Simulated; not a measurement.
# Re2CaC2O6, a composed functional: a self-consistent calculation at fixed positions

Program: an electronic-structure code (development build), plane waves with its own PAW datasets. The cell is a known structure type with other elements put in, then strained and with its atoms displaced. It was generated, and needn't be a real material.

## Input

Lengths are in Å, energies in eV and positions fractional. Keys for the starting density, mixing and convergence are left out.

```yaml
crystal:
  lattice:
    - [2.281551, 4.074956, -0.09951]
    - [-2.491083, 4.19593, -0.135728]
    - [0.110569, -2.909675, 5.516582]
  atoms:
    - { symbol: Re, position: [0.193881, 0.200482, 0.616029] }
    - { symbol: Re, position: [0.776222, 0.801334, 0.389243] }
    - { symbol: Ca, position: [0.995473, 0.006835, 0.007416] }
    - { symbol: C, position: [0.593329, 0.59219, 0.765691] }
    - { symbol: C, position: [0.398517, 0.412544, 0.243646] }
    - { symbol: O, position: [0.73049, 0.284861, 0.757713] }
    - { symbol: O, position: [0.746813, 0.722241, 0.760427] }
    - { symbol: O, position: [0.284908, 0.730502, 0.747149] }
    - { symbol: O, position: [0.268199, 0.695202, 0.213354] }
    - { symbol: O, position: [0.698308, 0.269608, 0.226302] }
    - { symbol: O, position: [0.270758, 0.28043, 0.257067] }
kpoints:
  mp_grid: { grid: [5, 5, 4], shift: [0.0, 0.0, 0.5] }
magnetization:
  spin_polarized: false
scf:
  occupations: { method: fermi_dirac }
  lower_state_search: "off"
hamiltonian:
  pseudopotentials: { kind: paw }
  xc: { exchange: r2scan, correlation: pbesol }
basis:
  ecutwfc: 500
```

## Result

- Free energy: -27520.1389 eV per cell, -2501.8308 eV per atom (its zero depends on the PAW datasets)
- Energy extrapolated to zero smearing: -27520.0296 eV per cell
- Valence electrons: 84
- k-points at the start of the run: 50
- Spin: not polarised

Electrons near each atom are the smooth valence density's integral over a sphere (radii in Å: Re 1.40, Ca 1.40, C 1.06, O 0.95). The spheres may overlap, only waves up to 11 Å⁻¹ are summed, and the values aren't ionic charges.

| Atom | Electrons |
|---|---|
| Re 1 | 13.30 |
| Re 2 | 13.30 |
| Ca 3 | 9.77 |
| C 4 | 6.72 |
| C 5 | 7.09 |
| O 6 | 6.06 |
| O 7 | 6.24 |
| O 8 | 6.16 |
| O 9 | 6.12 |
| O 10 | 6.18 |
| O 11 | 6.36 |

Long-wave Fourier components of the smooth valence density, as its integral over the cell times exp(-iG·r), in electrons:

| h k l | d, Å | Re | Im |
|---|---|---|---|
| 0 0 1 | 5.431 | -7.59 | 0.09 |
| 1 1 -1 | 4.055 | 4.44 | 0.82 |
| 0 1 0 | 4.047 | 3.34 | -0.41 |
| 1 0 0 | 3.908 | 3.38 | 0.49 |
| 0 1 -1 | 3.811 | 1.39 | -0.19 |
| 1 0 -1 | 3.645 | 2.49 | -1.65 |
| 1 1 0 | 3.601 | 1.98 | 0.24 |
| 1 1 -2 | 2.984 | 1.18 | 3.49 |
| 0 1 1 | 2.874 | -0.31 | 0.48 |
| 1 0 1 | 2.846 | 0.74 | 1.64 |
| 0 0 2 | 2.716 | -20.3 | -2.20 |
| 0 1 -2 | 2.631 | 25.8 | 0.59 |
| 1 0 -2 | 2.558 | 26.2 | 1.92 |
| 1 1 1 | 2.491 | 26.8 | 0.94 |

This state isn't known to be the ground state.
